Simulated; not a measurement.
# B4Ir4Ca2, PBE with spin-orbit coupling: a self-consistent calculation at fixed positions

Program: an electronic-structure code (development build), plane waves with its own PAW datasets. The cell is strained, with displaced atoms. It was generated, and needn't be a real material.

## Input

Lengths are in Å, energies in eV and positions fractional. Keys for the starting density, mixing and convergence are left out.

```yaml
crystal:
  lattice:
    - [0.001167, 4.615694, 2.990569]
    - [0.051526, -4.600091, 2.965991]
    - [5.322695, -0.03698, -2.93019]
  atoms:
    - { symbol: B, position: [0.328972, 0.683001, 0.975768] }
    - { symbol: B, position: [0.697105, 0.337956, 0.987851] }
    - { symbol: B, position: [0.43433, 0.592123, 0.497181] }
    - { symbol: B, position: [0.063897, 0.938868, 0.492183] }
    - { symbol: Ir, position: [0.397088, 0.363797, 0.720056] }
    - { symbol: Ir, position: [0.633263, 0.652186, 0.281849] }
    - { symbol: Ir, position: [0.365633, 0.850064, 0.752679] }
    - { symbol: Ir, position: [0.126467, 0.624611, 0.243535] }
    - { symbol: Ca, position: [0.974689, 0.961731, 0.996998] }
    - { symbol: Ca, position: [0.770619, 0.212757, 0.498127] }
kpoints:
  mp_grid: { grid: [4, 4, 4], shift: [0.0, 0.0, 0.0] }
magnetization:
  noncollinear: true
  spin_orbit: true
scf:
  occupations: { method: fermi_dirac }
hamiltonian:
  pseudopotentials: { kind: paw_fr }
  xc: pbe
basis:
  ecutwfc: 420
```

## Result

- Free energy: -52130.9590 eV per cell, -5213.0959 eV per atom (its zero depends on the PAW datasets)
- Energy extrapolated to zero smearing: -52130.9289 eV per cell
- Valence electrons: 100
- k-points at the start of the run: 36
- Spin: spinor wavefunctions, with every site's spin moment under 0.01 μB

Electrons near each atom are the smooth valence density's integral over a sphere (radii in Å: B 1.15, Ir 1.40, Ca 1.40). The spheres may overlap, only waves up to 11 Å⁻¹ are summed, and the values aren't ionic charges.

| Atom | Electrons |
|---|---|
| B 1 | 3.40 |
| B 2 | 3.02 |
| B 3 | 3.63 |
| B 4 | 3.24 |
| Ir 5 | 16.43 |
| Ir 6 | 16.48 |
| Ir 7 | 16.58 |
| Ir 8 | 16.41 |
| Ca 9 | 8.51 |
| Ca 10 | 8.59 |

Long-wave Fourier components of the smooth valence density, as the integral over the cell of the density times exp(-iG·r), in electrons:

| h k l | d, Å | Re | Im |
|---|---|---|---|
| 0 0 1 | 5.348 | -4.73 | 0.47 |
| 1 -1 0 | 4.608 | 0.17 | 2.67 |
| 0 1 0 | 4.559 | -10.9 | 17.7 |
| 1 0 0 | 4.556 | -12.5 | -10.6 |
| 1 0 -1 | 4.525 | -9.47 | 14.6 |
| 0 1 -1 | 4.486 | -12.6 | -8.50 |
| 1 -1 -1 | 3.510 | 0.20 | -2.55 |
| 1 -1 1 | 3.472 | 5.37 | -2.98 |
| 1 1 -1 | 2.978 | -0.55 | -3.40 |
| 0 1 1 | 2.930 | 18.7 | 17.4 |
| 1 0 1 | 2.918 | 19.8 | -18.8 |
| 1 0 -2 | 2.893 | 22.9 | 18.7 |
| 0 1 -2 | 2.873 | 23.1 | -18.6 |
| 0 0 2 | 2.674 | -18.9 | 0.85 |

This state isn't known to be the ground state.
